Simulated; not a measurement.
# HoRh3, PBE: a self-consistent calculation at fixed positions

Program: an electronic-structure code (development build), plane waves with its own PAW datasets. The cell is a known structure type with other elements put in, then strained and with its atoms displaced. It was generated, and needn't be a real material.

## Input

Lengths are in Å, energies in eV and positions fractional. Keys for the starting density, mixing and convergence are left out.

```yaml
crystal:
  lattice:
    - [4.013325, -0.014701, -0.029199]
    - [-0.014701, 4.061112, 0.158591]
    - [-0.029199, 0.158591, 4.080927]
  atoms:
    - { symbol: Ho, position: [0.002718, 0.973521, 0.994272], spin: 4.0 }
    - { symbol: Rh, position: [0.013976, 0.514752, 0.497556], spin: 1.0 }
    - { symbol: Rh, position: [0.491468, 0.032682, 0.472607], spin: 1.0 }
    - { symbol: Rh, position: [0.504899, 0.492206, 0.001495], spin: 1.0 }
kpoints:
  mp_grid: { grid: [5, 5, 5], shift: [0.0, 0.0, 0.0] }
magnetization:
  spin_polarized: true
scf:
  occupations: { method: fermi_dirac }
hamiltonian:
  pseudopotentials: { kind: paw }
  xc: pbe
basis:
  ecutwfc: 420
```

## Result

- Free energy: -30529.3082 eV per cell, -7632.3270 eV per atom (its zero depends on the PAW datasets)
- Energy extrapolated to zero smearing: -30529.2235 eV per cell
- Valence electrons: 72
- k-points at the start of the run: 63
- Spin: collinear
- Total spin moment of the cell: about 4.0 μB

Electrons near each atom are the smooth valence density's integral over a sphere (radii in Å: Ho 1.40, Rh 1.40). The spheres may overlap, only waves up to 11 Å⁻¹ are summed, and the values aren't ionic charges. The spin moments are the program's own, from other spheres that don't overlap.

| Atom | Electrons | Spin moment, μB |
|---|---|---|
| Ho 1 | 19.15 | 3.83 |
| Rh 2 | 16.26 | 0.07 |
| Rh 3 | 16.26 | 0.05 |
| Rh 4 | 16.26 | 0.06 |

Long-wave Fourier components of the smooth valence density, as its integral over the cell times exp(-iG·r), in electrons:

| h k l | d, Å | Re | Im |
|---|---|---|---|
| 0 0 1 | 4.071 | 3.17 | -1.99 |
| 0 1 0 | 4.052 | 2.56 | 0.59 |
| 1 0 0 | 4.013 | 2.96 | -1.71 |
| 0 1 1 | 2.990 | 2.49 | 1.81 |
| 1 0 -1 | 2.878 | 2.72 | -0.63 |
| 1 -1 0 | 2.861 | 2.84 | -5.89 |
| 1 1 0 | 2.842 | 2.88 | 5.50 |
| 1 0 1 | 2.838 | 2.51 | 3.68 |
| 0 1 -1 | 2.767 | 3.27 | 3.67 |
| 1 -1 -1 | 2.415 | 36.8 | -2.41 |
| 1 1 1 | 2.381 | 36.2 | 0.91 |
| 1 1 -1 | 2.283 | 34.1 | -2.69 |
| 1 -1 1 | 2.272 | 33.7 | 1.23 |
| 0 0 2 | 2.036 | 29.6 | 3.06 |

This state isn't known to be the ground state. An open f shell has many self-consistent states, and a run often ends in a higher one.
